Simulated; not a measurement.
# F4K2Cu, a composed functional: a self-consistent calculation at fixed positions

Program: an electronic-structure code (development build), plane waves with its own PAW datasets. The cell matches entry 1527502 of the Crystallography Open Database, at 1.042 times its volume per atom.

## Input

Lengths are in Å, energies in eV and positions fractional. Keys for the starting density, mixing and convergence are left out.

```yaml
crystal:
  lattice:
    - [0.0, 4.20456, 0.0]
    - [4.20456, 0.0, 0.0]
    - [2.10228, 2.10228, -6.453346]
  atoms:
    - { symbol: F, position: [0.0, 0.5, 0.0] }
    - { symbol: F, position: [0.5, 0.0, 0.0] }
    - { symbol: K, position: [0.3569, 0.3569, 0.2862] }
    - { symbol: K, position: [0.6431, 0.6431, 0.7138] }
    - { symbol: Cu, position: [0.0, 0.0, 0.0] }
    - { symbol: F, position: [0.1523, 0.1523, 0.6954] }
    - { symbol: F, position: [0.8477, 0.8477, 0.3046] }
kpoints:
  mp_grid: { grid: [3, 3, 2], shift: [0, 0, 0] }
magnetization:
  spin_polarized: false
scf:
  occupations: { method: fermi_dirac }
hamiltonian:
  pseudopotentials: { kind: paw }
  xc: { exchange: pbesol, correlation: pbesol, exx: { coeff: 0.328 } }
basis:
  ecutwfc: 420
```

## Result

The hybrid ran on the mesh above. Its free energy and density were then corrected to a 5×5×3 mesh, by adding the change that a PBEsol run showed between the two meshes.

- Free energy: -12870.3362 eV per cell, -1838.6195 eV per atom (its zero depends on the PAW datasets)
- Valence electrons: 65
- k-points at the start of the run: 8
- Spin: not polarised

Electrons near each atom are the smooth valence density's integral over a sphere (radii in Å: F 0.96, K 1.40, Cu 1.40). The spheres may overlap, only waves up to 11 Å⁻¹ are summed, and the values aren't ionic charges.

| Atom | Electrons |
|---|---|
| F 1 | 6.73 |
| F 2 | 6.73 |
| K 3 | 7.81 |
| K 4 | 7.81 |
| Cu 5 | 18.62 |
| F 6 | 6.70 |
| F 7 | 6.70 |

Long-wave Fourier components of the smooth valence density, as its integral over the cell times exp(-iG·r), in electrons:

| h k l | d, Å | Re | Im |
|---|---|---|---|
| 0 0 1 | 6.453 | 23.2 | 0.00 |
| 0 1 0 | 3.998 | 15.3 | 0.00 |
| 0 1 1 | 3.998 | 15.3 | 0.00 |
| 1 0 0 | 3.998 | 15.3 | 0.00 |
| 1 0 1 | 3.998 | 15.3 | 0.00 |
| 0 0 2 | 3.227 | 7.74 | 0.00 |
| 0 1 2 | 3.007 | 12.9 | 0.00 |
| 0 1 -1 | 3.007 | 12.9 | 0.00 |
| 1 0 2 | 3.007 | 12.9 | 0.00 |
| 1 0 -1 | 3.007 | 12.9 | 0.00 |
| 1 1 1 | 2.973 | 24.4 | 0.00 |
| 1 -1 0 | 2.973 | 24.4 | 0.00 |
| 1 1 0 | 2.700 | -2.30 | 0.00 |
| 1 1 2 | 2.700 | -2.30 | 0.00 |

This state isn't known to be the ground state.
